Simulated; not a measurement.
# Cl2Gd2C, PBE: a self-consistent calculation at fixed positions

Program: an electronic-structure code (development build), plane waves with its own PAW datasets. The cell is strained, with displaced atoms. It was generated, and needn't be a real material.

## Input

Lengths are in Å, energies in eV and positions fractional. Keys for the starting density, mixing and convergence are left out.

```yaml
crystal:
  lattice:
    - [1.78915, 3.137717, 0.07032]
    - [-1.862338, 3.179972, 0.055498]
    - [0.037255, 0.182588, 9.656087]
  atoms:
    - { symbol: Cl, position: [0.308593, 0.356159, 0.845957] }
    - { symbol: Cl, position: [0.675898, 0.647008, 0.155737] }
    - { symbol: Gd, position: [0.347683, 0.329771, 0.355615] }
    - { symbol: Gd, position: [0.708946, 0.646895, 0.646705] }
    - { symbol: C, position: [0.974036, 0.033672, 0.501134] }
kpoints:
  mp_grid: { grid: [6, 6, 2], shift: [0.0, 0.5, 0.0] }
magnetization:
  spin_polarized: false
scf:
  occupations: { method: fermi_dirac }
  lower_state_search: "off"
hamiltonian:
  pseudopotentials: { kind: paw }
  xc: pbe
basis:
  ecutwfc: 420
```

## Result

- Free energy: -21066.7623 eV per cell, -4213.3525 eV per atom (its zero depends on the PAW datasets)
- Energy extrapolated to zero smearing: -21065.9660 eV per cell
- Valence electrons: 54
- k-points at the start of the run: 36
- Spin: not polarised

Electrons near each atom are the smooth valence density's integral over a sphere (radii in Å: Cl 1.28, Gd 1.40, C 1.06). The spheres may overlap, only waves up to 11 Å⁻¹ are summed, and the values aren't ionic charges.

| Atom | Electrons |
|---|---|
| Cl 1 | 6.22 |
| Cl 2 | 6.21 |
| Gd 3 | 15.88 |
| Gd 4 | 15.89 |
| C 5 | 3.63 |

Long-wave Fourier components of the smooth valence density, as its integral over the cell times exp(-iG·r), in electrons:

| h k l | d, Å | Re | Im |
|---|---|---|---|
| 0 0 1 | 9.650 | -17.0 | 0.14 |
| 0 0 2 | 4.825 | -7.57 | 0.09 |
| 0 0 3 | 3.217 | 10.2 | -0.27 |
| 0 1 0 | 3.193 | -14.1 | -1.42 |
| 1 1 0 | 3.156 | -12.6 | 0.95 |
| 1 0 0 | 3.129 | -9.51 | 1.94 |
| 0 1 1 | 3.042 | -7.21 | 0.08 |
| 1 1 1 | 3.035 | 11.4 | -2.47 |
| 0 1 -1 | 3.020 | 11.5 | 2.26 |
| 1 0 1 | 3.000 | -8.18 | 1.53 |
| 1 1 -1 | 2.966 | -6.34 | 0.95 |
| 1 0 -1 | 2.953 | 10.8 | -4.26 |
| 1 1 2 | 2.690 | -14.5 | 1.32 |
| 0 1 2 | 2.678 | 25.8 | 0.43 |

This state isn't known to be the ground state.
